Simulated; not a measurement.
# Cd2Sb4Si6Br4, a composed functional: a self-consistent calculation at fixed positions

Program: an electronic-structure code (development build), plane waves with its own PAW datasets. The cell is a known structure type with other elements put in, at an estimated volume. It was generated, and needn't be a real material.

## Input

Lengths are in Å, energies in eV and positions fractional. Keys for the starting density, mixing and convergence are left out.

```yaml
crystal:
  lattice:
    - [0.0, 3.791104, 0.0]
    - [9.886439, -1.895552, 0.0]
    - [-4.340136, 1.895552, -10.005793]
  atoms:
    - { symbol: Cd, position: [0.3494, 0.15202, 0.45322] }
    - { symbol: Cd, position: [0.6506, 0.84798, 0.54678] }
    - { symbol: Sb, position: [0.04515, 0.3076, 0.2173] }
    - { symbol: Sb, position: [0.95485, 0.6924, 0.7827] }
    - { symbol: Sb, position: [0.70357, 0.31698, 0.90984] }
    - { symbol: Sb, position: [0.29643, 0.68302, 0.09016] }
    - { symbol: Si, position: [0.32098, 0.50351, 0.86155] }
    - { symbol: Si, position: [0.67902, 0.49649, 0.13845] }
    - { symbol: Si, position: [0.09883, 0.1723, 0.97464] }
    - { symbol: Si, position: [0.90117, 0.8277, 0.02536] }
    - { symbol: Si, position: [0.45991, 0.13546, 0.21564] }
    - { symbol: Si, position: [0.54009, 0.86454, 0.78436] }
    - { symbol: Br, position: [0.21239, 0.07395, 0.64917] }
    - { symbol: Br, position: [0.78761, 0.92605, 0.35083] }
    - { symbol: Br, position: [0.89597, 0.3383, 0.54636] }
    - { symbol: Br, position: [0.10403, 0.6617, 0.45364] }
kpoints:
  mp_grid: { grid: [5, 2, 2], shift: [0.5, 0.5, 0.5] }
magnetization:
  spin_polarized: false
scf:
  occupations: { method: fermi_dirac }
  lower_state_search: "off"
hamiltonian:
  pseudopotentials: { kind: paw }
  xc:
    exchange: { pbe: { weight: 1.0, kappa: 0.614, mu: 0.2389 } }
    correlation: pbe
basis:
  ecutwfc: 420
```

## Result

- Free energy: -57483.4368 eV per cell, -3592.7148 eV per atom (its zero depends on the PAW datasets)
- Energy extrapolated to zero smearing: -57483.3364 eV per cell
- Valence electrons: 152
- k-points at the start of the run: 10
- Spin: not polarised

Electrons near each atom are the smooth valence density's integral over a sphere (radii in Å: Cd 1.40, Sb 1.40, Si 1.40, Br 1.40). The spheres may overlap, only waves up to 11 Å⁻¹ are summed, and the values aren't ionic charges.

| Atom | Electrons |
|---|---|
| Cd 1 | 18.92 |
| Cd 2 | 18.92 |
| Sb 3 | 13.31 |
| Sb 4 | 13.31 |
| Sb 5 | 13.32 |
| Sb 6 | 13.32 |
| Si 7 | 3.15 |
| Si 8 | 3.15 |
| Si 9 | 3.20 |
| Si 10 | 3.20 |
| Si 11 | 3.19 |
| Si 12 | 3.19 |
| Br 13 | 6.18 |
| Br 14 | 6.18 |
| Br 15 | 6.16 |
| Br 16 | 6.16 |

Long-wave Fourier components of the smooth valence density, as its integral over the cell times exp(-iG·r), in electrons:

| h k l | d, Å | Re | Im |
|---|---|---|---|
| 0 0 1 | 10.006 | -14.0 | 0.00 |
| 0 1 0 | 9.070 | 6.18 | 0.00 |
| 0 1 -1 | 8.647 | -15.7 | 0.00 |
| 0 1 1 | 5.688 | -46.1 | 0.00 |
| 0 1 -2 | 5.378 | -4.13 | 0.00 |
| 0 0 2 | 5.003 | 21.2 | 0.00 |
| 0 2 -1 | 4.934 | -1.90 | 0.00 |
| 0 2 0 | 4.535 | -40.8 | 0.00 |
| 0 2 -2 | 4.323 | -12.0 | 0.00 |
| 0 1 2 | 3.789 | 28.1 | 0.00 |
| 1 0 0 | 3.703 | 2.29 | 0.00 |
| 1 -1 1 | 3.703 | 2.30 | 0.00 |
| 0 1 -3 | 3.634 | -18.3 | 0.00 |
| 0 2 1 | 3.624 | -7.11 | 0.00 |

This state isn't known to be the ground state.
